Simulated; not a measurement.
# LiF2Ni2, r2SCAN +U: a self-consistent calculation at fixed positions

Program: an electronic-structure code (development build), plane waves with its own PAW datasets. The cell is a known structure type with other elements put in, at an estimated volume. It was generated, and needn't be a real material.

## Input

Lengths are in Å, energies in eV and positions fractional. Keys for the starting density, mixing and convergence are left out.

```yaml
crystal:
  lattice:
    - [0.0, 3.44809668, 0.0]
    - [3.44809668, 0.0, 0.0]
    - [1.72404834, 1.72404834, -4.21484863]
  atoms:
    - { symbol: Li, position: [0.0, 0.0, 0.0] }
    - { symbol: F, position: [0.3828, 0.3828, 0.2344] }
    - { symbol: F, position: [0.6172, 0.6172, 0.7656] }
    - { symbol: Ni, position: [0.75, 0.25, 0.5], spin: 2.0 }
    - { symbol: Ni, position: [0.25, 0.75, 0.5], spin: 2.0 }
kpoints:
  mp_grid: { grid: [6, 6, 4], shift: [0.0, 0.0, 0.0] }
magnetization:
  spin_polarized: true
scf:
  occupations: { method: fermi_dirac, width: 0.0198 }
hamiltonian:
  pseudopotentials: { kind: paw }
  xc: r2scan
  hubbard:
    projectors: all-electron-ortho-atomic
    sites: [{ species: Ni, l: d, u_eff: 4.7 }]
basis:
  ecutwfc: 500
```

## Result

- Free energy: -13509.6481 eV per cell, -2701.9296 eV per atom (its zero depends on the PAW datasets)
- Energy extrapolated to zero smearing: -13509.6479 eV per cell
- Valence electrons: 53
- k-points at the start of the run: 76 (the crystal's symmetry wasn't imposed)
- Spin: collinear
- Total spin moment of the cell: about 2.0 μB

Electrons near each atom are the smooth valence density's integral over a sphere (radii in Å: Li 1.40, F 0.96, Ni 1.38). The spheres may overlap, only waves up to 11 Å⁻¹ are summed, and the values aren't ionic charges. The spin moments are the program's own, from other spheres that don't overlap.

| Atom | Electrons | Spin moment, μB |
|---|---|---|
| Li 1 | 2.75 | -0.01 |
| F 2 | 6.80 | 0.03 |
| F 3 | 6.80 | 0.03 |
| Ni 4 | 17.86 | 0.95 |
| Ni 5 | 17.86 | 0.95 |

Long-wave Fourier components of the smooth valence density, as its integral over the cell times exp(-iG·r), in electrons:

| h k l | d, Å | Re | Im |
|---|---|---|---|
| 0 0 1 | 4.215 | -27.5 | 0.00 |
| 0 1 0 | 3.191 | -6.42 | -0.07 |
| 0 1 1 | 3.191 | -6.42 | -0.07 |
| 1 0 0 | 3.191 | -6.43 | 0.00 |
| 1 0 1 | 3.191 | -6.43 | 0.00 |
| 1 1 1 | 2.438 | -13.2 | -0.08 |
| 1 -1 0 | 2.438 | -13.2 | 0.08 |
| 0 1 2 | 2.178 | 6.61 | 0.20 |
| 0 1 -1 | 2.178 | 6.61 | 0.20 |
| 1 0 2 | 2.178 | 6.64 | 0.00 |
| 1 0 -1 | 2.178 | 6.64 | 0.00 |
| 1 1 0 | 2.111 | 24.5 | 0.03 |
| 1 1 2 | 2.111 | 24.5 | 0.03 |
| 1 -1 1 | 2.111 | 24.5 | -0.03 |

This state isn't known to be the ground state.
